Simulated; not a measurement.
# Te4La2Au2, PBE: a self-consistent calculation at fixed positions

Program: an electronic-structure code (development build), plane waves with its own PAW datasets. The cell is a known structure type with other elements put in, at an estimated volume. It was generated, and needn't be a real material.

## Input

Lengths are in Å, energies in eV and positions fractional. Keys for the starting density, mixing and convergence are left out.

```yaml
crystal:
  lattice:
    - [4.576015, 0.0, 0.0]
    - [0.0, 4.576015, 0.0]
    - [0.0, 0.0, 9.835016]
  atoms:
    - { symbol: Te, position: [0.25, 0.25, 0.818] }
    - { symbol: Te, position: [0.75, 0.75, 0.182] }
    - { symbol: La, position: [0.75, 0.75, 0.7622] }
    - { symbol: La, position: [0.25, 0.25, 0.2378] }
    - { symbol: Te, position: [0.75, 0.25, 0.5] }
    - { symbol: Te, position: [0.25, 0.75, 0.5] }
    - { symbol: Au, position: [0.75, 0.25, 0.0] }
    - { symbol: Au, position: [0.25, 0.75, 0.0] }
kpoints:
  mp_grid: { grid: [4, 4, 2], shift: [0.0, 0.0, 0.0] }
magnetization:
  spin_polarized: false
scf:
  occupations: { method: gaussian, width: 0.1845 }
  lower_state_search: "off"
hamiltonian:
  pseudopotentials: { kind: paw }
  xc: pbe
basis:
  ecutwfc: 420
```

## Result

- Free energy: -66724.9799 eV per cell, -8340.6225 eV per atom (its zero depends on the PAW datasets)
- Energy extrapolated to zero smearing: -66724.9419 eV per cell
- Valence electrons: 124
- k-points at the start of the run: 12
- Spin: not polarised

Electrons near each atom are the smooth valence density's integral over a sphere (radii in Å: Te 1.40, La 1.40, Au 1.40). The spheres may overlap, only waves up to 11 Å⁻¹ are summed, and the values aren't ionic charges.

| Atom | Electrons |
|---|---|
| Te 1 | 14.18 |
| Te 2 | 14.18 |
| La 3 | 8.22 |
| La 4 | 8.22 |
| Te 5 | 14.07 |
| Te 6 | 14.07 |
| Au 7 | 17.92 |
| Au 8 | 17.92 |

Long-wave Fourier components of the smooth valence density, as its integral over the cell times exp(-iG·r), in electrons:

| h k l | d, Å | Re | Im |
|---|---|---|---|
| 0 0 1 | 9.835 | 20.0 | 0.00 |
| 0 0 2 | 4.918 | 26.0 | 0.00 |
| 0 1 1 | 4.149 | 9.17 | 0.00 |
| 0 1 -1 | 4.149 | -9.17 | 0.00 |
| 1 0 1 | 4.149 | 9.17 | 0.00 |
| 1 0 -1 | 4.149 | -9.17 | 0.00 |
| 0 1 2 | 3.350 | 14.0 | 0.00 |
| 0 1 -2 | 3.350 | -14.0 | 0.00 |
| 1 0 2 | 3.350 | 14.0 | 0.00 |
| 1 0 -2 | 3.350 | -14.0 | 0.00 |
| 0 0 3 | 3.278 | -16.4 | 0.00 |
| 1 1 0 | 3.236 | 16.1 | 0.00 |
| 1 -1 0 | 3.236 | -16.1 | 0.00 |
| 1 1 1 | 3.074 | -3.76 | 0.00 |

This state isn't known to be the ground state.
